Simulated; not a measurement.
# Au4Cs2, a composed functional: a self-consistent calculation at fixed positions

Program: an electronic-structure code (development build), plane waves with its own PAW datasets. The cell is disordered. It was generated, and needn't be a real material.

## Input

Lengths are in Å, energies in eV and positions fractional. Keys for the starting density, mixing and convergence are left out.

```yaml
crystal:
  lattice:
    - [5.172788, -0.172204, 0.608102]
    - [0.175625, 4.853372, -0.531835]
    - [-1.113502, 0.293912, 6.674567]
  atoms:
    - { symbol: Au, position: [0.309561, 0.546131, 0.615837] }
    - { symbol: Au, position: [0.425299, 0.211666, 0.20132] }
    - { symbol: Au, position: [0.479387, 0.059508, 0.667592] }
    - { symbol: Au, position: [0.42172, 0.769483, 0.967717] }
    - { symbol: Cs, position: [0.916377, 0.38809, 0.939414] }
    - { symbol: Cs, position: [0.933834, 0.93238, 0.374889] }
kpoints:
  mp_grid: { grid: [4, 4, 3], shift: [0.0, 0.0, 0.5] }
magnetization:
  spin_polarized: false
scf:
  occupations: { method: fermi_dirac }
  lower_state_search: "off"
hamiltonian:
  pseudopotentials: { kind: paw }
  xc: { exchange: r2scan, correlation: pbe }
basis:
  ecutwfc: 500
```

## Result

- Free energy: -64016.7909 eV per cell, -10669.4652 eV per atom (its zero depends on the PAW datasets)
- Energy extrapolated to zero smearing: -64016.7604 eV per cell
- Valence electrons: 94
- k-points at the start of the run: 26
- Spin: not polarised

Electrons near each atom are the smooth valence density's integral over a sphere (radii in Å: Au 1.40, Cs 1.40). The spheres may overlap, only waves up to 11 Å⁻¹ are summed, and the values aren't ionic charges.

| Atom | Electrons |
|---|---|
| Au 1 | 17.97 |
| Au 2 | 17.86 |
| Au 3 | 17.99 |
| Au 4 | 17.99 |
| Cs 5 | 6.75 |
| Cs 6 | 6.74 |

Long-wave Fourier components of the smooth valence density, as its integral over the cell times exp(-iG·r), in electrons:

| h k l | d, Å | Re | Im |
|---|---|---|---|
| 0 0 1 | 6.748 | 2.22 | 11.0 |
| 1 0 0 | 5.204 | -39.9 | -26.6 |
| 0 1 0 | 4.873 | 6.09 | -2.29 |
| 1 0 -1 | 4.225 | -11.0 | 11.2 |
| 0 1 -1 | 4.090 | 11.9 | 10.0 |
| 1 0 1 | 4.024 | 1.54 | -4.53 |
| 0 1 1 | 3.825 | -11.4 | 0.53 |
| 1 -1 0 | 3.581 | -15.3 | 5.49 |
| 1 1 0 | 3.534 | -7.36 | 10.7 |
| 0 0 2 | 3.374 | -1.17 | -20.1 |
| 1 1 -1 | 3.247 | -5.66 | -23.5 |
| 1 -1 1 | 3.186 | -23.7 | -15.8 |
| 1 -1 -1 | 3.141 | 9.78 | 16.7 |
| 1 1 1 | 3.026 | 4.46 | -19.4 |

This state isn't known to be the ground state.
